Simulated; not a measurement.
# Hg8Ba2S6, PBE: a self-consistent calculation at fixed positions

Program: an electronic-structure code (development build), plane waves with its own PAW datasets. The cell is a known structure type with other elements put in, then strained and with its atoms displaced. It was generated, and needn't be a real material.

## Input

Lengths are in Å, energies in eV and positions fractional. Keys for the starting density, mixing and convergence are left out.

```yaml
crystal:
  lattice:
    - [4.472446, 0.07706, -0.054097]
    - [2.104604, -7.490311, 0.056801]
    - [0.138272, 0.125478, -11.489954]
  atoms:
    - { symbol: Hg, position: [0.103237, 0.759143, 0.47167] }
    - { symbol: Hg, position: [0.944559, 0.210534, 0.949905] }
    - { symbol: Hg, position: [0.83489, 0.222287, 0.523097] }
    - { symbol: Hg, position: [0.120088, 0.779238, 0.047878] }
    - { symbol: Ba, position: [0.268521, 0.528983, 0.759139] }
    - { symbol: Ba, position: [0.781946, 0.480945, 0.267169] }
    - { symbol: S, position: [0.092578, 0.866475, 0.233274] }
    - { symbol: S, position: [0.87829, 0.128956, 0.767561] }
    - { symbol: S, position: [0.660047, 0.687995, 0.567544] }
    - { symbol: S, position: [0.346318, 0.318149, 0.071489] }
    - { symbol: S, position: [0.327947, 0.296214, 0.48241] }
    - { symbol: S, position: [0.588646, 0.690313, 0.955228] }
    - { symbol: Hg, position: [0.4896, 0.028745, 0.62879] }
    - { symbol: Hg, position: [0.453028, 0.994412, 0.11675] }
    - { symbol: Hg, position: [0.50631, 0.993562, 0.40179] }
    - { symbol: Hg, position: [0.483505, 0.991739, 0.864414] }
kpoints:
  mp_grid: { grid: [4, 3, 2], shift: [0.0, 0.5, 0.0] }
magnetization:
  spin_polarized: false
scf:
  occupations: { method: fermi_dirac }
  lower_state_search: "off"
hamiltonian:
  pseudopotentials: { kind: paw }
  xc: pbe
basis:
  ecutwfc: 420
```

## Result

- Free energy: -127816.8579 eV per cell, -7988.5536 eV per atom (its zero depends on the PAW datasets)
- Energy extrapolated to zero smearing: -127816.7586 eV per cell
- Valence electrons: 216
- k-points at the start of the run: 14
- Spin: not polarised

Electrons near each atom are the smooth valence density's integral over a sphere (radii in Å: Hg 1.40, Ba 1.40, S 1.32). The spheres may overlap, only waves up to 11 Å⁻¹ are summed, and the values aren't ionic charges.

| Atom | Electrons |
|---|---|
| Hg 1 | 18.66 |
| Hg 2 | 18.80 |
| Hg 3 | 18.87 |
| Hg 4 | 18.99 |
| Ba 5 | 7.32 |
| Ba 6 | 7.30 |
| S 7 | 5.47 |
| S 8 | 5.50 |
| S 9 | 5.34 |
| S 10 | 5.27 |
| S 11 | 5.60 |
| S 12 | 5.47 |
| Hg 13 | 18.81 |
| Hg 14 | 18.74 |
| Hg 15 | 18.75 |
| Hg 16 | 18.76 |

Long-wave Fourier components of the smooth valence density, as its integral over the cell times exp(-iG·r), in electrons:

| h k l | d, Å | Re | Im |
|---|---|---|---|
| 0 0 1 | 11.485 | -2.82 | 4.88 |
| 0 1 0 | 7.524 | 68.8 | 0.17 |
| 0 1 -1 | 6.357 | -15.9 | -0.54 |
| 0 1 1 | 6.233 | 20.0 | 8.12 |
| 0 0 2 | 5.743 | 57.5 | -0.97 |
| 0 1 -2 | 4.613 | 10.1 | 0.53 |
| 0 1 2 | 4.519 | 18.3 | -1.05 |
| 1 0 0 | 4.325 | -18.5 | -8.81 |
| 1 1 0 | 4.245 | -14.2 | -3.30 |
| 1 0 1 | 4.087 | -1.42 | -20.8 |
| 1 0 -1 | 4.010 | 12.8 | -7.80 |
| 1 1 1 | 4.003 | 3.38 | -17.6 |
| 1 1 -1 | 3.961 | -0.45 | -12.9 |
| 0 0 3 | 3.829 | -16.8 | -7.94 |

This state isn't known to be the ground state.
